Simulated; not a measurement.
# Ni2LaSi2, HSE06: a self-consistent calculation at fixed positions

Program: an electronic-structure code (development build), plane waves with its own PAW datasets. The cell is strained, with displaced atoms. It was generated, and needn't be a real material.

## Input

Lengths are in Å, energies in eV and positions fractional. Keys for the starting density, mixing and convergence are left out.

```yaml
crystal:
  lattice:
    - [-0.148191, 4.078984, 0.025744]
    - [4.055134, -0.148191, 0.092497]
    - [1.844156, 1.934972, -4.898066]
  atoms:
    - { symbol: Ni, position: [0.735303, 0.290886, 0.501928], spin: 2.0 }
    - { symbol: Ni, position: [0.234163, 0.767946, 0.513016], spin: 2.0 }
    - { symbol: La, position: [0.006004, 0.016492, 0.001838] }
    - { symbol: Si, position: [0.389857, 0.394752, 0.235123] }
    - { symbol: Si, position: [0.641199, 0.617761, 0.738355] }
kpoints:
  mp_grid: { grid: [5, 5, 4], shift: [0, 0, 0] }
magnetization:
  spin_polarized: true
scf:
  occupations: { method: fermi_dirac }
hamiltonian:
  pseudopotentials: { kind: paw }
  xc: hse06
basis:
  ecutwfc: 420
```

## Result

- Free energy: -19206.1076 eV per cell, -3841.2215 eV per atom (its zero depends on the PAW datasets)
- Energy extrapolated to zero smearing: -19206.0927 eV per cell
- Valence electrons: 55
- k-points at the start of the run: 51
- Spin: collinear
- Total spin moment of the cell: about 1.5 μB

Electrons near each atom are the smooth valence density's integral over a sphere (radii in Å: Ni 1.38, La 1.40, Si 1.40). The spheres may overlap, only waves up to 11 Å⁻¹ are summed, and the values aren't ionic charges. The spin moments are the program's own, from other spheres that don't overlap.

| Atom | Electrons | Spin moment, μB |
|---|---|---|
| Ni 1 | 17.90 | 0.72 |
| Ni 2 | 17.81 | 0.78 |
| La 3 | 8.27 | 0.03 |
| Si 4 | 3.57 | 0.02 |
| Si 5 | 3.84 | 0.01 |

Long-wave Fourier components of the smooth valence density, as its integral over the cell times exp(-iG·r), in electrons:

| h k l | d, Å | Re | Im |
|---|---|---|---|
| 0 0 1 | 4.953 | -24.8 | 1.44 |
| 0 1 0 | 3.805 | 0.65 | -0.09 |
| 1 0 0 | 3.785 | 3.15 | 0.06 |
| 1 0 1 | 3.745 | 3.89 | -0.20 |
| 0 1 1 | 3.686 | 4.21 | -0.99 |
| 1 -1 0 | 2.980 | -20.1 | -7.46 |
| 1 1 1 | 2.769 | -21.0 | 2.98 |
| 0 1 -1 | 2.617 | 6.55 | -0.73 |
| 1 0 -1 | 2.583 | 2.85 | -0.39 |
| 1 -1 1 | 2.579 | 27.4 | 5.99 |
| 1 0 2 | 2.546 | 1.99 | -0.12 |
| 1 -1 -1 | 2.528 | 26.2 | 8.26 |
| 0 1 2 | 2.502 | 3.41 | -0.20 |
| 0 0 2 | 2.477 | 25.8 | -2.56 |

This state isn't known to be the ground state.
